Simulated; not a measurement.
# RhOs, r2SCAN: a self-consistent calculation at fixed positions

Program: an electronic-structure code (development build), plane waves with its own PAW datasets. The cell is a known structure type with other elements put in, then strained and with its atoms displaced. It was generated, and needn't be a real material.

## Input

Lengths are in Å, energies in eV and positions fractional. Keys for the starting density, mixing and convergence are left out.

```yaml
crystal:
  lattice:
    - [3.05935, -0.009649, -0.020331]
    - [-0.009649, 3.068462, 0.011985]
    - [-0.020331, 0.011985, 3.050427]
  atoms:
    - { symbol: Rh, position: [0.444092, 0.457226, 0.50874] }
    - { symbol: Os, position: [0.041185, 0.957799, 0.958719] }
kpoints:
  mp_grid: { grid: [6, 6, 6], shift: [0.5, 0.0, 0.0] }
magnetization:
  spin_polarized: false
scf:
  occupations: { method: gaussian, width: 0.1909 }
  lower_state_search: "off"
hamiltonian:
  pseudopotentials: { kind: paw }
  xc: r2scan
basis:
  ecutwfc: 500
```

## Result

- Free energy: -17811.2515 eV per cell, -8905.6258 eV per atom (its zero depends on the PAW datasets)
- Energy extrapolated to zero smearing: -17811.2259 eV per cell
- Valence electrons: 33
- k-points at the start of the run: 108
- Spin: not polarised

Electrons near each atom are the smooth valence density's integral over a sphere (radii in Å: Rh 1.40, Os 1.40). The spheres may overlap, only waves up to 11 Å⁻¹ are summed, and the values aren't ionic charges.

| Atom | Electrons |
|---|---|
| Rh 1 | 16.74 |
| Os 2 | 15.02 |

Long-wave Fourier components of the smooth valence density, as its integral over the cell times exp(-iG·r), in electrons:

| h k l | d, Å | Re | Im |
|---|---|---|---|
| 0 1 0 | 3.068 | -1.57 | -0.47 |
| 1 0 0 | 3.059 | -1.28 | -6.17 |
| 0 0 1 | 3.050 | -1.94 | 3.00 |
| 1 0 -1 | 2.174 | 12.0 | 0.06 |
| 1 -1 0 | 2.173 | 12.6 | -2.32 |
| 0 1 1 | 2.172 | 12.4 | 4.53 |
| 1 1 0 | 2.160 | 11.9 | 4.37 |
| 0 1 -1 | 2.155 | 12.8 | 2.40 |
| 1 0 1 | 2.146 | 12.8 | 2.16 |
| 1 -1 -1 | 1.782 | -2.55 | -3.59 |
| 1 1 -1 | 1.766 | -0.36 | -4.32 |
| 1 1 1 | 1.759 | -0.72 | -1.82 |
| 1 -1 1 | 1.758 | -1.54 | -1.16 |
| 0 2 0 | 1.534 | 5.84 | 3.46 |

This state isn't known to be the ground state.
